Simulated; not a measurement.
# Ta6Al2C4, a composed functional: a self-consistent calculation at fixed positions

Program: an electronic-structure code (development build), plane waves with its own PAW datasets. The cell matches entry 4307744 of the Crystallography Open Database, at 1.049 times its volume per atom.

## Input

Lengths are in Å, energies in eV and positions fractional. Keys for the starting density, mixing and convergence are left out.

```yaml
crystal:
  lattice:
    - [1.569583, 2.718596, 0.0]
    - [-1.569583, 2.718596, 0.0]
    - [0.0, 0.0, 19.440095]
  atoms:
    - { symbol: Ta, position: [0.3333, 0.3334, 0.13418] }
    - { symbol: Ta, position: [0.6666, 0.6667, 0.63418] }
    - { symbol: Ta, position: [0.3333, 0.3334, 0.36582] }
    - { symbol: Ta, position: [0.6667, 0.6667, 0.86582] }
    - { symbol: Ta, position: [0.0, 0.0, 0.5] }
    - { symbol: Ta, position: [0.0, 0.0, 0.0] }
    - { symbol: Al, position: [0.0, 0.0, 0.75] }
    - { symbol: Al, position: [0.0, 0.0, 0.25] }
    - { symbol: C, position: [0.6667, 0.6666, 0.0683] }
    - { symbol: C, position: [0.3334, 0.3333, 0.5683] }
    - { symbol: C, position: [0.6667, 0.6666, 0.4317] }
    - { symbol: C, position: [0.3333, 0.3333, 0.9317] }
kpoints:
  mp_grid: { grid: [7, 7, 1], shift: [0.0, 0.0, 0.0] }
magnetization:
  spin_polarized: false
scf:
  occupations: { method: fermi_dirac, width: 0.0111 }
  lower_state_search: "off"
hamiltonian:
  pseudopotentials: { kind: paw }
  xc: { exchange: { rpbe: 0.79, b88: 0.21 }, correlation: pbe }
basis:
  ecutwfc: 420
```

## Result

- Free energy: -61794.4792 eV per cell, -5149.5399 eV per atom (its zero depends on the PAW datasets)
- Energy extrapolated to zero smearing: -61794.4765 eV per cell
- Valence electrons: 100
- k-points at the start of the run: 16
- Spin: not polarised

Electrons near each atom are the smooth valence density's integral over a sphere (radii in Å: Ta 1.40, Al 1.40, C 1.06). The spheres may overlap, only waves up to 11 Å⁻¹ are summed, and the values aren't ionic charges.

| Atom | Electrons |
|---|---|
| Ta 1 | 11.34 |
| Ta 2 | 11.34 |
| Ta 3 | 11.34 |
| Ta 4 | 11.34 |
| Ta 5 | 11.51 |
| Ta 6 | 11.51 |
| Al 7 | 2.13 |
| Al 8 | 2.13 |
| C 9 | 4.05 |
| C 10 | 4.05 |
| C 11 | 4.05 |
| C 12 | 4.05 |

Long-wave Fourier components of the smooth valence density, as its integral over the cell times exp(-iG·r), in electrons:

| h k l | d, Å | Re | Im |
|---|---|---|---|
| 0 0 2 | 9.720 | 23.3 | 0.00 |
| 0 0 4 | 4.860 | -17.3 | 0.00 |
| 0 0 6 | 3.240 | 13.9 | 0.00 |
| 0 1 0 | 2.719 | -3.62 | 0.00 |
| 1 0 0 | 2.719 | -3.62 | 0.00 |
| 1 1 0 | 2.719 | -3.62 | 0.00 |
| 0 1 1 | 2.692 | -11.6 | 0.01 |
| 0 1 -1 | 2.692 | 11.6 | -0.01 |
| 1 0 1 | 2.692 | -11.6 | 0.00 |
| 1 0 -1 | 2.692 | 11.6 | 0.00 |
| 1 1 1 | 2.692 | 11.6 | 0.00 |
| 1 1 -1 | 2.692 | -11.6 | 0.00 |
| 0 1 2 | 2.618 | 9.05 | 0.00 |
| 0 1 -2 | 2.618 | 9.05 | 0.00 |

This state isn't known to be the ground state.
